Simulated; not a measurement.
# NaFeO2, a composed functional: a self-consistent calculation at fixed positions

Program: an electronic-structure code (development build), plane waves with its own PAW datasets. The cell is a known structure type with other elements put in, at an estimated volume. It was generated, and needn't be a real material.

## Input

Lengths are in Å, energies in eV and positions fractional. Keys for the starting density, mixing and convergence are left out.

```yaml
crystal:
  lattice:
    - [1.395473, 2.41703, 0.0]
    - [-1.395473, 2.41703, 0.0]
    - [0.0, -1.611353, 5.151116]
  atoms:
    - { symbol: Na, position: [0.0, 0.0, 0.0] }
    - { symbol: Fe, position: [0.5, 0.5, 0.5], spin: 4.0 }
    - { symbol: O, position: [0.228, 0.228, 0.684] }
    - { symbol: O, position: [0.772, 0.772, 0.316] }
kpoints:
  mp_grid: { grid: [7, 7, 4], shift: [0, 0, 0] }
magnetization:
  spin_polarized: true
scf:
  occupations: { method: fermi_dirac, width: 0.0566 }
hamiltonian:
  pseudopotentials: { kind: paw }
  xc:
    exchange: hjs_pbesol
    correlation: pbesol
    exx: { coeff: 0.348, omega: 0.22 }
basis:
  ecutwfc: 420
```

## Result

- Free energy: -7068.0838 eV per cell, -1767.0209 eV per atom (its zero depends on the PAW datasets)
- Energy extrapolated to zero smearing: -7068.0838 eV per cell
- Valence electrons: 37
- k-points at the start of the run: 60
- Spin: collinear
- Total spin moment of the cell: about 5.0 μB

Electrons near each atom are the smooth valence density's integral over a sphere (radii in Å: Na 1.40, Fe 1.40, O 0.95). The spheres may overlap, only waves up to 11 Å⁻¹ are summed, and the values aren't ionic charges. The spin moments are the program's own, from other spheres that don't overlap.

| Atom | Electrons | Spin moment, μB |
|---|---|---|
| Na 1 | 8.74 | 0.01 |
| Fe 2 | 17.38 | 3.95 |
| O 3 | 5.97 | 0.31 |
| O 4 | 5.97 | 0.31 |

Long-wave Fourier components of the smooth valence density, as its integral over the cell times exp(-iG·r), in electrons:

| h k l | d, Å | Re | Im |
|---|---|---|---|
| 0 0 1 | 5.151 | -10.4 | 0.00 |
| 0 0 2 | 2.576 | 10.8 | 0.00 |
| 0 1 0 | 2.388 | -2.61 | 0.00 |
| 1 1 -1 | 2.388 | -2.61 | 0.00 |
| 1 0 0 | 2.388 | -2.61 | 0.00 |
| 0 1 -1 | 2.307 | 8.19 | 0.00 |
| 1 1 0 | 2.307 | 8.19 | 0.00 |
| 1 0 -1 | 2.307 | 8.19 | 0.00 |
| 0 1 1 | 2.049 | 19.4 | 0.00 |
| 1 0 1 | 2.049 | 19.4 | 0.00 |
| 1 1 -2 | 2.049 | 19.4 | 0.00 |
| 0 1 -2 | 1.904 | 0.82 | 0.00 |
| 1 1 1 | 1.904 | 0.82 | 0.00 |
| 1 0 -2 | 1.904 | 0.82 | 0.00 |

This state isn't known to be the ground state.
